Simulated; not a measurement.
# SiMn3, PBEsol +U: a self-consistent calculation at fixed positions

Program: an electronic-structure code (development build), plane waves with its own PAW datasets. The cell matches entry 1539315 of the Crystallography Open Database, at 1.045 times its volume per atom.

## Input

Lengths are in Å, energies in eV and positions fractional. Keys for the starting density, mixing and convergence are left out.

```yaml
crystal:
  lattice:
    - [0.0, 2.8999557, 2.8999557]
    - [2.8999557, 0.0, 2.8999557]
    - [2.8999557, 2.8999557, 0.0]
  atoms:
    - { symbol: Si, position: [0.0, 0.0, 0.0] }
    - { symbol: Mn, position: [0.5, 0.5, 0.5], spin: 4.5 }
    - { symbol: Mn, position: [0.25, 0.25, 0.25], spin: 4.5 }
    - { symbol: Mn, position: [0.75, 0.75, 0.75], spin: 4.5 }
kpoints:
  mp_grid: { grid: [5, 5, 5], shift: [0.0, 0.0, 0.0] }
magnetization:
  spin_polarized: true
scf:
  occupations: { method: gaussian, width: 0.0699 }
hamiltonian:
  pseudopotentials: { kind: paw }
  xc: pbesol
  hubbard: { projectors: atomic, sites: [{ species: Mn, l: d, u_eff: 4.73 }] }
basis:
  ecutwfc: 420
```

## Result

- Free energy: -12218.8156 eV per cell, -3054.7039 eV per atom (its zero depends on the PAW datasets)
- Energy extrapolated to zero smearing: -12218.8144 eV per cell
- Valence electrons: 49
- k-points at the start of the run: 63 (the crystal's symmetry wasn't imposed)
- Spin: collinear
- Total spin moment of the cell: about 2.8 μB

Electrons near each atom are the smooth valence density's integral over a sphere (radii in Å: Si 1.40, Mn 1.40). The spheres may overlap, only waves up to 11 Å⁻¹ are summed, and the values aren't ionic charges. The spin moments are the program's own, from other spheres that don't overlap.

| Atom | Electrons | Spin moment, μB |
|---|---|---|
| Si 1 | 3.81 | -0.10 |
| Mn 2 | 14.68 | -3.90 |
| Mn 3 | 14.85 | 3.34 |
| Mn 4 | 14.85 | 3.34 |

Long-wave Fourier components of the smooth valence density, as its integral over the cell times exp(-iG·r), in electrons:

| h k l | d, Å | Re | Im |
|---|---|---|---|
| 0 1 0 | 3.349 | -9.56 | 0.00 |
| 1 0 0 | 3.349 | -9.56 | 0.00 |
| 0 0 1 | 3.349 | -9.56 | 0.00 |
| 1 1 1 | 3.349 | -9.56 | 0.00 |
| 0 1 1 | 2.900 | -9.27 | 0.00 |
| 1 0 1 | 2.900 | -9.29 | 0.00 |
| 1 1 0 | 2.900 | -9.29 | 0.00 |
| 1 -1 0 | 2.051 | 23.1 | 0.00 |
| 0 1 -1 | 2.051 | 23.1 | 0.00 |
| 1 0 -1 | 2.051 | 23.1 | 0.00 |
| 1 2 1 | 2.051 | 23.1 | 0.00 |
| 2 1 1 | 2.051 | 23.1 | 0.00 |
| 1 1 2 | 2.051 | 23.1 | 0.00 |
| 0 2 1 | 1.749 | -6.61 | 0.12 |

This state isn't known to be the ground state.
